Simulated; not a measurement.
# O4Sm4S2, PBE: a self-consistent calculation at fixed positions

Program: an electronic-structure code (development build), plane waves with its own PAW datasets. The cell matches entry 1525825 of the Crystallography Open Database, at 1.031 times its volume per atom.

## Input

Lengths are in Å, energies in eV and positions fractional. Keys for the starting density, mixing and convergence are left out.

```yaml
crystal:
  lattice:
    - [3.9265927, 0.0, 0.0]
    - [-3.9265927, 6.80105655, 0.0]
    - [0.0, 0.0, 6.77733738]
  atoms:
    - { symbol: O, position: [0.6667, 0.16665, 0.627] }
    - { symbol: O, position: [0.6667, 0.66665, 0.627] }
    - { symbol: O, position: [0.3333, 0.33335, 0.373] }
    - { symbol: O, position: [0.3333, 0.83335, 0.373] }
    - { symbol: Sm, position: [0.6667, 0.16665, 0.2803], spin: 5.0 }
    - { symbol: Sm, position: [0.6667, 0.66665, 0.2803], spin: 5.0 }
    - { symbol: Sm, position: [0.3333, 0.33335, 0.7197], spin: 5.0 }
    - { symbol: Sm, position: [0.3333, 0.83335, 0.7197], spin: 5.0 }
    - { symbol: S, position: [0.0, 0.0, 0.0] }
    - { symbol: S, position: [0.0, 0.5, 0.0] }
kpoints:
  mp_grid: { grid: [5, 3, 3], shift: [0.0, 0.0, 0.0] }
magnetization:
  spin_polarized: true
scf:
  occupations: { method: fermi_dirac }
hamiltonian:
  pseudopotentials: { kind: paw }
  xc: pbe
basis:
  ecutwfc: 420
```

## Result

- Free energy: -37069.9941 eV per cell, -3706.9994 eV per atom (its zero depends on the PAW datasets)
- Energy extrapolated to zero smearing: -37069.6291 eV per cell
- Valence electrons: 100
- k-points at the start of the run: 23 (the crystal's symmetry wasn't imposed)
- Spin: collinear
- Total spin moment of the cell: about 20.0 μB

Electrons near each atom are the smooth valence density's integral over a sphere (radii in Å: O 0.95, Sm 1.40, S 1.32). The spheres may overlap, only waves up to 11 Å⁻¹ are summed, and the values aren't ionic charges. The spin moments are the program's own, from other spheres that don't overlap.

| Atom | Electrons | Spin moment, μB |
|---|---|---|
| O 1 | 5.66 | -0.13 |
| O 2 | 5.66 | -0.13 |
| O 3 | 5.66 | -0.13 |
| O 4 | 5.66 | -0.13 |
| Sm 5 | 13.72 | 5.00 |
| Sm 6 | 13.72 | 5.00 |
| Sm 7 | 13.72 | 5.00 |
| Sm 8 | 13.72 | 5.00 |
| S 9 | 5.37 | -0.16 |
| S 10 | 5.37 | -0.16 |

Long-wave Fourier components of the smooth valence density, as its integral over the cell times exp(-iG·r), in electrons:

| h k l | d, Å | Re | Im |
|---|---|---|---|
| 0 0 1 | 6.777 | -16.0 | 0.00 |
| 1 0 0 | 3.401 | -22.8 | 0.00 |
| 1 -2 0 | 3.401 | -22.8 | 0.00 |
| 0 2 0 | 3.401 | -22.8 | 0.00 |
| 0 0 2 | 3.389 | -29.9 | 0.00 |
| 1 0 1 | 3.039 | 33.8 | 0.00 |
| 1 0 -1 | 3.039 | -3.15 | 0.00 |
| 1 -2 1 | 3.039 | -3.13 | 0.00 |
| 1 -2 -1 | 3.039 | 33.8 | 0.00 |
| 0 2 1 | 3.039 | -3.15 | 0.00 |
| 0 2 -1 | 3.039 | 33.8 | 0.00 |
| 1 0 2 | 2.400 | 20.3 | -0.01 |
| 1 0 -2 | 2.400 | 11.5 | 0.00 |
| 1 -2 2 | 2.400 | 11.6 | 0.00 |

This state isn't known to be the ground state. An open f shell has many self-consistent states, and a run often ends in a higher one.
